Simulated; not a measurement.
# CuCaO6, r2SCAN +U: a self-consistent calculation at fixed positions

Program: an electronic-structure code (development build), plane waves with its own PAW datasets. The cell is a known structure type with other elements put in, at an estimated volume. It was generated, and needn't be a real material.

## Input

Lengths are in Å, energies in eV and positions fractional. Keys for the starting density, mixing and convergence are left out.

```yaml
crystal:
  lattice:
    - [2.55015942, 4.41700308, 0.0]
    - [-2.55015942, 4.41700308, 0.0]
    - [0.0, -2.94466939, 4.50929798]
  atoms:
    - { symbol: Cu, position: [0.0, 0.0, 0.0] }
    - { symbol: Ca, position: [0.5, 0.5, 0.5] }
    - { symbol: O, position: [0.22, 0.63, 0.775] }
    - { symbol: O, position: [0.925, 0.22, 0.775] }
    - { symbol: O, position: [0.63, 0.925, 0.775] }
    - { symbol: O, position: [0.78, 0.37, 0.225] }
    - { symbol: O, position: [0.075, 0.78, 0.225] }
    - { symbol: O, position: [0.37, 0.075, 0.225] }
kpoints:
  mp_grid: { grid: [4, 4, 4], shift: [0.0, 0.0, 0.5] }
magnetization:
  spin_polarized: true
scf:
  occupations: { method: fermi_dirac }
hamiltonian:
  pseudopotentials: { kind: paw }
  xc: r2scan
  hubbard:
    projectors: all-electron-ortho-atomic
    sites: [{ species: Cu, l: d, u_eff: 2.96 }]
total_charge: 1
basis:
  ecutwfc: 500
```

## Result

- Free energy: -11850.8496 eV per cell, -1481.3562 eV per atom (its zero depends on the PAW datasets)
- Energy extrapolated to zero smearing: -11850.8479 eV per cell
- Valence electrons: 64
- k-points at the start of the run: 32 (the crystal's symmetry wasn't imposed)
- Spin: collinear
- Total spin moment of the cell: about 0.0 μB

Electrons near each atom are the smooth valence density's integral over a sphere (radii in Å: Cu 1.40, Ca 1.40, O 0.95). The spheres may overlap, only waves up to 11 Å⁻¹ are summed, and the values aren't ionic charges. The spin moments are the program's own, from other spheres that don't overlap.

| Atom | Electrons | Spin moment, μB |
|---|---|---|
| Cu 1 | 20.77 | 0.00 |
| Ca 2 | 8.86 | 0.00 |
| O 3 | 5.33 | -0.92 |
| O 4 | 5.33 | -0.92 |
| O 5 | 5.33 | -0.92 |
| O 6 | 5.33 | 0.92 |
| O 7 | 5.33 | 0.92 |
| O 8 | 5.33 | 0.92 |

Eigenvalues of the Hubbard occupation matrices (spin up; spin down):

- Cu 1 3d: 0.74 0.74 0.98 0.99 0.99; 0.74 0.74 0.98 0.99 0.99

Long-wave Fourier components of the smooth valence density, as its integral over the cell times exp(-iG·r), in electrons:

| h k l | d, Å | Re | Im |
|---|---|---|---|
| 0 0 1 | 4.509 | 13.9 | 0.00 |
| 0 1 0 | 4.199 | 12.9 | 0.00 |
| 1 0 0 | 4.199 | 12.9 | 0.00 |
| 1 1 -1 | 4.199 | 12.9 | 0.00 |
| 0 1 -1 | 3.698 | 24.5 | 0.00 |
| 1 0 -1 | 3.698 | 24.5 | 0.00 |
| 1 1 0 | 3.698 | 24.5 | 0.00 |
| 0 1 1 | 2.685 | 17.9 | 0.00 |
| 1 0 1 | 2.685 | 17.9 | 0.00 |
| 1 1 -2 | 2.685 | 17.9 | 0.00 |
| 1 -1 0 | 2.550 | 7.45 | 0.00 |
| 1 2 -1 | 2.550 | 7.45 | 0.00 |
| 2 1 -1 | 2.550 | 7.45 | 0.00 |
| 0 1 -2 | 2.307 | 5.67 | 0.00 |

This state isn't known to be the ground state.
